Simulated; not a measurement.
# O8Fe4WSr, PBE: a self-consistent calculation at fixed positions

Program: an electronic-structure code (development build), plane waves with its own PAW datasets. The cell is a known structure type with other elements put in, at an estimated volume. It was generated, and needn't be a real material.

## Input

Lengths are in Å, energies in eV and positions fractional. Keys for the starting density, mixing and convergence are left out.

```yaml
crystal:
  lattice:
    - [5.185284, 0.0, 0.0]
    - [-2.592642, 4.49059, 0.0]
    - [0.0, 0.0, 7.707521]
  atoms:
    - { symbol: O, position: [0.3333, 0.6667, 0.0] }
    - { symbol: O, position: [0.6667, 0.3333, 0.0] }
    - { symbol: O, position: [0.346, 0.0, 0.28] }
    - { symbol: O, position: [0.0, 0.346, 0.28] }
    - { symbol: O, position: [0.654, 0.654, 0.28] }
    - { symbol: O, position: [0.0, 0.654, 0.72] }
    - { symbol: O, position: [0.654, 0.0, 0.72] }
    - { symbol: O, position: [0.346, 0.346, 0.72] }
    - { symbol: Fe, position: [0.3333, 0.6667, 0.225] }
    - { symbol: Fe, position: [0.3333, 0.6667, 0.775] }
    - { symbol: Fe, position: [0.6667, 0.3333, 0.775] }
    - { symbol: Fe, position: [0.6667, 0.3333, 0.225] }
    - { symbol: W, position: [0.0, 0.0, 0.0] }
    - { symbol: Sr, position: [0.0, 0.0, 0.5] }
kpoints:
  mp_grid: { grid: [4, 4, 3], shift: [0.0, 0.0, 0.0] }
magnetization:
  spin_polarized: false
scf:
  occupations: { method: fermi_dirac }
  lower_state_search: "off"
hamiltonian:
  pseudopotentials: { kind: paw }
  xc: pbe
basis:
  ecutwfc: 420
```

## Result

- Free energy: -36379.7932 eV per cell, -2598.5567 eV per atom (its zero depends on the PAW datasets)
- Energy extrapolated to zero smearing: -36379.4987 eV per cell
- Valence electrons: 136
- k-points at the start of the run: 17
- Spin: not polarised

Electrons near each atom are the smooth valence density's integral over a sphere (radii in Å: O 0.95, Fe 1.40, W 1.40, Sr 1.40). The spheres may overlap, only waves up to 11 Å⁻¹ are summed, and the values aren't ionic charges.

| Atom | Electrons |
|---|---|
| O 1 | 5.71 |
| O 2 | 5.71 |
| O 3 | 5.76 |
| O 4 | 5.76 |
| O 5 | 5.76 |
| O 6 | 5.76 |
| O 7 | 5.76 |
| O 8 | 5.76 |
| Fe 9 | 17.79 |
| Fe 10 | 17.79 |
| Fe 11 | 17.79 |
| Fe 12 | 17.79 |
| W 13 | 11.70 |
| Sr 14 | 8.13 |

Long-wave Fourier components of the smooth valence density, as its integral over the cell times exp(-iG·r), in electrons:

| h k l | d, Å | Re | Im |
|---|---|---|---|
| 0 0 1 | 7.707 | 18.3 | 0.00 |
| 0 1 0 | 4.491 | -16.7 | 0.00 |
| 1 0 0 | 4.491 | -16.7 | 0.00 |
| 1 -1 0 | 4.491 | -16.8 | 0.00 |
| 0 1 1 | 3.880 | -5.68 | 0.00 |
| 0 1 -1 | 3.880 | -5.68 | 0.00 |
| 1 0 1 | 3.880 | -5.68 | 0.00 |
| 1 0 -1 | 3.880 | -5.68 | 0.00 |
| 1 -1 1 | 3.880 | -5.69 | 0.00 |
| 1 -1 -1 | 3.880 | -5.69 | 0.00 |
| 0 0 2 | 3.854 | -51.4 | 0.00 |
| 0 1 2 | 2.925 | 29.5 | 0.00 |
| 0 1 -2 | 2.925 | 29.5 | 0.00 |
| 1 0 2 | 2.925 | 29.5 | 0.00 |

This state isn't known to be the ground state.
